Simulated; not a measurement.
# Cd2Sn2Li4S8, a composed functional: a self-consistent calculation at fixed positions

Program: an electronic-structure code (development build), plane waves with its own PAW datasets. The cell is a known structure type with other elements put in, at an estimated volume, with no exact symmetry. It was generated, and needn't be a real material.

## Input

Lengths are in Å, energies in eV and positions fractional. Keys for the starting density, mixing and convergence are left out.

```yaml
crystal:
  lattice:
    - [8.09364538, -0.13616919, -0.25864342]
    - [-0.12054883, 7.30871845, -0.03001871]
    - [-0.21289473, -0.02791062, 6.59912146]
  atoms:
    - { symbol: Cd, position: [0.991642, 0.851592, 0.364993] }
    - { symbol: Cd, position: [0.512958, 0.152186, 0.855498] }
    - { symbol: Sn, position: [0.495081, 0.825879, 0.344743] }
    - { symbol: Sn, position: [0.011248, 0.158979, 0.893627] }
    - { symbol: Li, position: [0.760916, 0.686128, 0.850592] }
    - { symbol: Li, position: [0.733321, 0.335184, 0.405904] }
    - { symbol: Li, position: [0.256615, 0.66905, 0.90289] }
    - { symbol: Li, position: [0.238111, 0.332196, 0.380686] }
    - { symbol: S, position: [0.985288, 0.873433, 0.790115] }
    - { symbol: S, position: [0.507834, 0.135398, 0.265566] }
    - { symbol: S, position: [0.73019, 0.666779, 0.236745] }
    - { symbol: S, position: [0.789158, 0.333368, 0.76016] }
    - { symbol: S, position: [0.269894, 0.70574, 0.274201] }
    - { symbol: S, position: [0.230055, 0.319486, 0.738044] }
    - { symbol: S, position: [0.507188, 0.832143, 0.714791] }
    - { symbol: S, position: [0.979112, 0.185997, 0.217702] }
kpoints:
  mp_grid: { grid: [3, 3, 3], shift: [0.0, 0.5, 0.0] }
magnetization:
  spin_polarized: false
scf:
  occupations: { method: fermi_dirac }
  lower_state_search: "off"
hamiltonian:
  pseudopotentials: { kind: paw }
  xc: { exchange: b88, correlation: pbe }
basis:
  ecutwfc: 420
```

## Result

- Free energy: -36709.6142 eV per cell, -2294.3509 eV per atom (its zero depends on the PAW datasets)
- Energy extrapolated to zero smearing: -36709.6142 eV per cell
- Valence electrons: 128
- k-points at the start of the run: 14
- Spin: not polarised

Electrons near each atom are the smooth valence density's integral over a sphere (radii in Å: Cd 1.40, Sn 1.40, Li 1.40, S 1.32). The spheres may overlap, only waves up to 11 Å⁻¹ are summed, and the values aren't ionic charges.

| Atom | Electrons |
|---|---|
| Cd 1 | 18.60 |
| Cd 2 | 18.63 |
| Sn 3 | 12.81 |
| Sn 4 | 12.77 |
| Li 5 | 2.77 |
| Li 6 | 2.71 |
| Li 7 | 2.50 |
| Li 8 | 2.60 |
| S 9 | 5.49 |
| S 10 | 5.38 |
| S 11 | 5.33 |
| S 12 | 5.39 |
| S 13 | 5.72 |
| S 14 | 5.35 |
| S 15 | 5.38 |
| S 16 | 5.51 |

Long-wave Fourier components of the smooth valence density, as the integral over the cell of the density times exp(-iG·r), in electrons:

| h k l | d, Å | Re | Im |
|---|---|---|---|
| 1 0 0 | 8.078 | 0.55 | 2.90 |
| 0 1 0 | 7.305 | 32.1 | 0.24 |
| 0 0 1 | 6.589 | 1.78 | -1.41 |
| 1 -1 0 | 5.511 | 0.21 | -3.95 |
| 1 1 0 | 5.330 | 0.87 | 4.72 |
| 1 0 -1 | 5.275 | -2.31 | 8.12 |
| 1 0 1 | 4.952 | -3.88 | -6.17 |
| 0 1 -1 | 4.917 | -29.2 | -24.4 |
| 0 1 1 | 4.869 | 32.8 | -25.3 |
| 1 -1 -1 | 4.305 | -5.47 | 6.70 |
| 1 1 -1 | 4.248 | 0.03 | 5.84 |
| 1 -1 1 | 4.154 | -1.79 | -3.67 |
| 1 1 1 | 4.046 | -5.91 | -9.11 |
| 2 0 0 | 4.039 | 42.7 | -0.10 |

This state isn't known to be the ground state.
